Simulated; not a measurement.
# Dy2P2O8, PBE: a self-consistent calculation at fixed positions

Program: an electronic-structure code (development build), plane waves with its own PAW datasets. The cell is disordered. It was generated, and needn't be a real material.

## Input

Lengths are in Å, energies in eV and positions fractional. Keys for the starting density, mixing and convergence are left out.

```yaml
crystal:
  lattice:
    - [5.468135, -0.541428, -0.243693]
    - [1.168171, 5.306336, 0.555399]
    - [0.547935, 0.613267, 5.040467]
  atoms:
    - { symbol: Dy, position: [0.001632, 0.181677, 0.404842] }
    - { symbol: Dy, position: [0.33119, 0.860197, 0.968416] }
    - { symbol: P, position: [0.228507, 0.407422, 0.811635] }
    - { symbol: P, position: [0.813688, 0.019343, 0.960434] }
    - { symbol: O, position: [0.386474, 0.765794, 0.489527] }
    - { symbol: O, position: [0.662533, 0.872256, 0.57273] }
    - { symbol: O, position: [0.937439, 0.67723, 0.222243] }
    - { symbol: O, position: [0.353362, 0.467484, 0.415387] }
    - { symbol: O, position: [0.638315, 0.448655, 0.108855] }
    - { symbol: O, position: [0.473312, 0.194422, 0.294395] }
    - { symbol: O, position: [0.85492, 0.39735, 0.806525] }
    - { symbol: O, position: [0.558765, 0.227728, 0.619943] }
kpoints:
  mp_grid: { grid: [4, 4, 4], shift: [0.0, 0.5, 0.0] }
magnetization:
  spin_polarized: false
scf:
  occupations: { method: fermi_dirac }
  lower_state_search: "off"
hamiltonian:
  pseudopotentials: { kind: paw }
  xc: pbe
basis:
  ecutwfc: 420
```

## Result

- Free energy: -27234.5638 eV per cell, -2269.5470 eV per atom (its zero depends on the PAW datasets)
- Energy extrapolated to zero smearing: -27233.7997 eV per cell
- Valence electrons: 98
- k-points at the start of the run: 32
- Spin: not polarised

Electrons near each atom are the smooth valence density's integral over a sphere (radii in Å: Dy 1.40, P 1.39, O 0.95). The spheres may overlap, only waves up to 11 Å⁻¹ are summed, and the values aren't ionic charges.

| Atom | Electrons |
|---|---|
| Dy 1 | 17.79 |
| Dy 2 | 17.83 |
| P 3 | 4.33 |
| P 4 | 4.41 |
| O 5 | 5.41 |
| O 6 | 5.34 |
| O 7 | 5.42 |
| O 8 | 5.45 |
| O 9 | 5.34 |
| O 10 | 5.38 |
| O 11 | 5.45 |
| O 12 | 5.42 |

Long-wave Fourier components of the smooth valence density, as its integral over the cell times exp(-iG·r), in electrons:

| h k l | d, Å | Re | Im |
|---|---|---|---|
| 1 0 0 | 5.464 | -5.18 | -6.57 |
| 0 1 0 | 5.274 | 7.85 | -6.78 |
| 0 0 1 | 4.956 | -6.01 | -7.86 |
| 0 1 1 | 4.131 | -4.85 | 19.1 |
| 1 1 0 | 4.007 | 10.1 | -16.9 |
| 1 0 1 | 3.717 | -6.63 | -11.4 |
| 1 0 -1 | 3.626 | -3.95 | 1.67 |
| 1 -1 0 | 3.612 | -11.3 | 6.17 |
| 1 1 1 | 3.469 | 4.53 | -10.4 |
| 0 1 -1 | 3.249 | 4.37 | 14.3 |
| 1 -1 -1 | 3.145 | -12.9 | -8.35 |
| 1 1 -1 | 2.853 | 0.35 | -5.42 |
| 1 -1 1 | 2.736 | -16.1 | -28.5 |
| 2 0 0 | 2.732 | 8.96 | 16.1 |

This state isn't known to be the ground state.
